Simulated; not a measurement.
# Rh4Sb12, a composed functional: a self-consistent calculation at fixed positions

Program: an electronic-structure code (development build), plane waves with its own PAW datasets. The cell is a slab in vacuum. It was generated, and needn't be a real material.

## Input

Lengths are in Å, energies in eV and positions fractional. Keys for the starting density, mixing and convergence are left out.

```yaml
crystal:
  lattice:
    - [7.820944, 0.0, 0.0]
    - [-2.589061, 7.357313, 0.0]
    - [0.0, 0.0, 22.62437518]
  atoms:
    - { symbol: Rh, position: [0.266507, 0.244634, 0.52080248] }
    - { symbol: Rh, position: [0.072149, 0.46518, 0.37570098] }
    - { symbol: Rh, position: [0.816144, 0.666561, 0.51954818] }
    - { symbol: Rh, position: [0.580023, 0.974758, 0.38664912] }
    - { symbol: Sb, position: [0.935225, 0.051133, 0.5216116] }
    - { symbol: Sb, position: [0.789862, 0.208652, 0.6097192] }
    - { symbol: Sb, position: [0.635016, 0.335917, 0.53390854] }
    - { symbol: Sb, position: [0.81624, 0.198892, 0.43111647] }
    - { symbol: Sb, position: [0.35522, 0.93583, 0.48321111] }
    - { symbol: Sb, position: [0.454169, 0.739429, 0.57402412] }
    - { symbol: Sb, position: [0.187798, 0.464468, 0.55542915] }
    - { symbol: Sb, position: [0.054054, 0.649162, 0.45839387] }
    - { symbol: Sb, position: [0.341815, 0.350195, 0.40965208] }
    - { symbol: Sb, position: [0.645798, 0.722795, 0.41030266] }
    - { symbol: Sb, position: [0.234917, 0.049873, 0.62429902] }
    - { symbol: Sb, position: [0.939255, 0.722087, 0.61287525] }
kpoints:
  mp_grid: { grid: [3, 3, 1], shift: [0.0, 0.0, 0.0] }
magnetization:
  spin_polarized: false
scf:
  occupations: { method: gaussian, width: 0.281 }
  lower_state_search: "off"
hamiltonian:
  pseudopotentials: { kind: paw }
  xc: { exchange: rpw86, correlation: pbe }
efield:
  axis: 3
  dipole_correction: true
  amplitude: -0.04
basis:
  ecutwfc: 420
```

## Result

- Free energy: -104195.9037 eV per cell, -6512.2440 eV per atom (its zero depends on the PAW datasets)
- Energy extrapolated to zero smearing: -104195.6734 eV per cell
- Valence electrons: 248
- k-points at the start of the run: 5
- Spin: not polarised

Electrons near each atom are the smooth valence density's integral over a sphere (radii in Å: Rh 1.40, Sb 1.40). The spheres may overlap, only waves up to 11 Å⁻¹ are summed, and the values aren't ionic charges.

| Atom | Electrons |
|---|---|
| Rh 1 | 16.81 |
| Rh 2 | 16.22 |
| Rh 3 | 16.70 |
| Rh 4 | 16.55 |
| Sb 5 | 13.28 |
| Sb 6 | 13.20 |
| Sb 7 | 13.33 |
| Sb 8 | 13.36 |
| Sb 9 | 13.16 |
| Sb 10 | 13.17 |
| Sb 11 | 13.65 |
| Sb 12 | 13.44 |
| Sb 13 | 13.03 |
| Sb 14 | 13.24 |
| Sb 15 | 13.01 |
| Sb 16 | 13.23 |

Long-wave Fourier components of the smooth valence density, as its integral over the cell times exp(-iG·r), in electrons:

| h k l | d, Å | Re | Im |
|---|---|---|---|
| 0 0 1 | 22.624 | -215 | 0.29 |
| 0 0 2 | 11.312 | 133 | -1.58 |
| 0 0 3 | 7.542 | -41.8 | 4.97 |
| 1 0 0 | 7.378 | 12.2 | -0.10 |
| 0 1 0 | 7.357 | -2.90 | -6.57 |
| 1 0 1 | 7.014 | -5.97 | 10.3 |
| 1 0 -1 | 7.014 | -13.7 | -9.90 |
| 0 1 1 | 6.997 | 3.22 | 14.8 |
| 0 1 -1 | 6.997 | 4.41 | -3.60 |
| 1 -1 0 | 6.374 | -9.83 | 9.76 |
| 1 0 2 | 6.179 | -1.41 | -15.8 |
| 1 0 -2 | 6.179 | 11.2 | 13.8 |
| 0 1 2 | 6.168 | -5.02 | -14.0 |
| 0 1 -2 | 6.168 | -5.90 | 7.02 |

This state isn't known to be the ground state.
